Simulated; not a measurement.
# B2N4Li6, r2SCAN: a self-consistent calculation at fixed positions

Program: an electronic-structure code (development build), plane waves with its own PAW datasets. The cell is a known structure type with other elements put in, at an estimated volume, with no exact symmetry. It was generated, and needn't be a real material.

## Input

Lengths are in Å, energies in eV and positions fractional. Keys for the starting density, mixing and convergence are left out.

```yaml
crystal:
  lattice:
    - [4.76252359, 0.00895822, 0.01217353]
    - [0.00895822, 4.82389655, 0.01219446]
    - [0.01378716, 0.01381108, 5.34753866]
  atoms:
    - { symbol: B, position: [0.017595, 0.993659, 0.005065] }
    - { symbol: B, position: [0.499458, 0.472058, 0.489156] }
    - { symbol: "N", position: [0.310758, 0.288193, 0.520631] }
    - { symbol: "N", position: [0.194228, 0.794825, 0.0] }
    - { symbol: "N", position: [0.71201, 0.703956, 0.513843] }
    - { symbol: "N", position: [0.796314, 0.208321, 0.006988] }
    - { symbol: Li, position: [0.982967, 0.493708, 0.228086] }
    - { symbol: Li, position: [0.993451, 0.508275, 0.752843] }
    - { symbol: Li, position: [0.500892, 0.021334, 0.25444] }
    - { symbol: Li, position: [0.499427, 0.987418, 0.767054] }
    - { symbol: Li, position: [0.005151, 0.018061, 0.497971] }
    - { symbol: Li, position: [0.512167, 0.490114, 0.989405] }
kpoints:
  mp_grid: { grid: [4, 4, 4], shift: [0.0, 0.5, 0.0] }
magnetization:
  spin_polarized: false
scf:
  occupations: { method: gaussian, width: 0.2132 }
  lower_state_search: "off"
hamiltonian:
  pseudopotentials: { kind: paw }
  xc: r2scan
basis:
  ecutwfc: 500
```

## Result

- Free energy: -3093.2114 eV per cell, -257.7676 eV per atom (its zero depends on the PAW datasets)
- Energy extrapolated to zero smearing: -3093.2114 eV per cell
- Valence electrons: 44
- k-points at the start of the run: 32
- Spin: not polarised

Electrons near each atom are the smooth valence density's integral over a sphere (radii in Å: B 1.15, N 1.02, Li 1.40). The spheres may overlap, only waves up to 11 Å⁻¹ are summed, and the values aren't ionic charges.

| Atom | Electrons |
|---|---|
| B 1 | 4.25 |
| B 2 | 4.13 |
| N 3 | 5.21 |
| N 4 | 5.20 |
| N 5 | 4.91 |
| N 6 | 5.00 |
| Li 7 | 3.12 |
| Li 8 | 3.15 |
| Li 9 | 3.07 |
| Li 10 | 3.13 |
| Li 11 | 3.01 |
| Li 12 | 3.07 |

Long-wave Fourier components of the smooth valence density, as its integral over the cell times exp(-iG·r), in electrons:

| h k l | d, Å | Re | Im |
|---|---|---|---|
| 0 0 1 | 5.347 | 0.58 | 0.73 |
| 0 1 0 | 4.824 | 0.05 | -0.84 |
| 1 0 0 | 4.763 | 0.07 | 0.58 |
| 0 1 1 | 3.591 | 2.60 | 0.07 |
| 0 1 -1 | 3.573 | 3.83 | 0.88 |
| 1 0 1 | 3.566 | 4.70 | -0.42 |
| 1 0 -1 | 3.547 | 3.76 | 0.40 |
| 1 1 0 | 3.395 | 0.05 | 0.16 |
| 1 -1 0 | 3.383 | 0.00 | -2.06 |
| 1 1 1 | 2.876 | 12.4 | -1.10 |
| 1 -1 1 | 2.859 | -13.1 | 0.85 |
| 1 -1 -1 | 2.859 | -12.8 | -0.81 |
| 1 1 -1 | 2.857 | 12.2 | 0.53 |
| 0 0 2 | 2.674 | 11.0 | -1.23 |

This state isn't known to be the ground state.
